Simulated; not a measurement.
# Ag2Cd4Ga2S8, a composed functional: a self-consistent calculation at fixed positions

Program: an electronic-structure code (development build), plane waves with its own PAW datasets. The cell is a slab in vacuum. It was generated, and needn't be a real material.

## Input

Lengths are in Å, energies in eV and positions fractional. Keys for the starting density, mixing and convergence are left out.

```yaml
crystal:
  lattice:
    - [8.331614, 0.0, 0.0]
    - [-0.17219, -6.793828, 0.0]
    - [0.0, 0.0, 16.158748]
  atoms:
    - { symbol: Ag, position: [0.001141, 0.499997, 0.156277] }
    - { symbol: Ag, position: [0.470055, 0.003093, 0.285382] }
    - { symbol: Cd, position: [0.242409, 0.504644, 0.365551] }
    - { symbol: Cd, position: [0.209057, 0.026797, 0.086814] }
    - { symbol: Cd, position: [0.706186, 0.537986, 0.356713] }
    - { symbol: Cd, position: [0.756952, 0.994669, 0.071184] }
    - { symbol: Ga, position: [0.48773, 0.521392, 0.149506] }
    - { symbol: Ga, position: [0.988714, 0.017324, 0.287336] }
    - { symbol: S, position: [0.268577, 0.388703, 0.07971] }
    - { symbol: S, position: [0.205351, 0.921695, 0.367464] }
    - { symbol: S, position: [0.736474, 0.389476, 0.07195] }
    - { symbol: S, position: [0.749308, 0.922157, 0.352491] }
    - { symbol: S, position: [0.981812, 0.379931, 0.294098] }
    - { symbol: S, position: [0.468855, 0.858536, 0.134557] }
    - { symbol: S, position: [0.53268, 0.412289, 0.271141] }
    - { symbol: S, position: [0.97427, 0.887164, 0.153304] }
kpoints:
  mp_grid: { grid: [2, 3, 1], shift: [0.5, 0.5, 0.0] }
magnetization:
  spin_polarized: false
scf:
  occupations: { method: fermi_dirac, width: 0.0491 }
  lower_state_search: "off"
hamiltonian:
  pseudopotentials: { kind: paw }
  xc: { exchange: r2scan, correlation: pbe }
basis:
  ecutwfc: 500
```

## Result

- Free energy: -63109.4139 eV per cell, -3944.3384 eV per atom (its zero depends on the PAW datasets)
- Energy extrapolated to zero smearing: -63109.4139 eV per cell
- Valence electrons: 192
- k-points at the start of the run: 3
- Spin: not polarised

Electrons near each atom are the smooth valence density's integral over a sphere (radii in Å: Ag 1.40, Cd 1.40, Ga 1.40, S 1.32). The spheres may overlap, only waves up to 11 Å⁻¹ are summed, and the values aren't ionic charges.

| Atom | Electrons |
|---|---|
| Ag 1 | 18.03 |
| Ag 2 | 17.93 |
| Cd 3 | 18.44 |
| Cd 4 | 18.69 |
| Cd 5 | 18.79 |
| Cd 6 | 18.58 |
| Ga 7 | 12.19 |
| Ga 8 | 12.02 |
| S 9 | 5.33 |
| S 10 | 5.23 |
| S 11 | 5.19 |
| S 12 | 5.29 |
| S 13 | 5.36 |
| S 14 | 5.34 |
| S 15 | 5.62 |
| S 16 | 5.48 |

Long-wave Fourier components of the smooth valence density, as the integral over the cell of the density times exp(-iG·r), in electrons:

| h k l | d, Å | Re | Im |
|---|---|---|---|
| 0 0 1 | 16.159 | 28.0 | -140 |
| 1 0 0 | 8.329 | 2.18 | -1.79 |
| 0 0 2 | 8.079 | -31.8 | -13.7 |
| 1 0 1 | 7.403 | 5.14 | 2.13 |
| 1 0 -1 | 7.403 | 10.2 | 2.49 |
| 0 1 0 | 6.794 | 0.52 | 1.61 |
| 0 1 1 | 6.263 | 26.1 | -2.52 |
| 0 1 -1 | 6.263 | 21.1 | -11.5 |
| 1 0 2 | 5.799 | 2.58 | -9.62 |
| 1 0 -2 | 5.799 | 5.47 | 13.0 |
| 0 0 3 | 5.386 | 29.7 | -46.8 |
| 1 -1 0 | 5.331 | 6.68 | 3.76 |
| 1 1 0 | 5.200 | -4.44 | -4.81 |
| 0 1 2 | 5.200 | 3.67 | -20.7 |

This state isn't known to be the ground state.
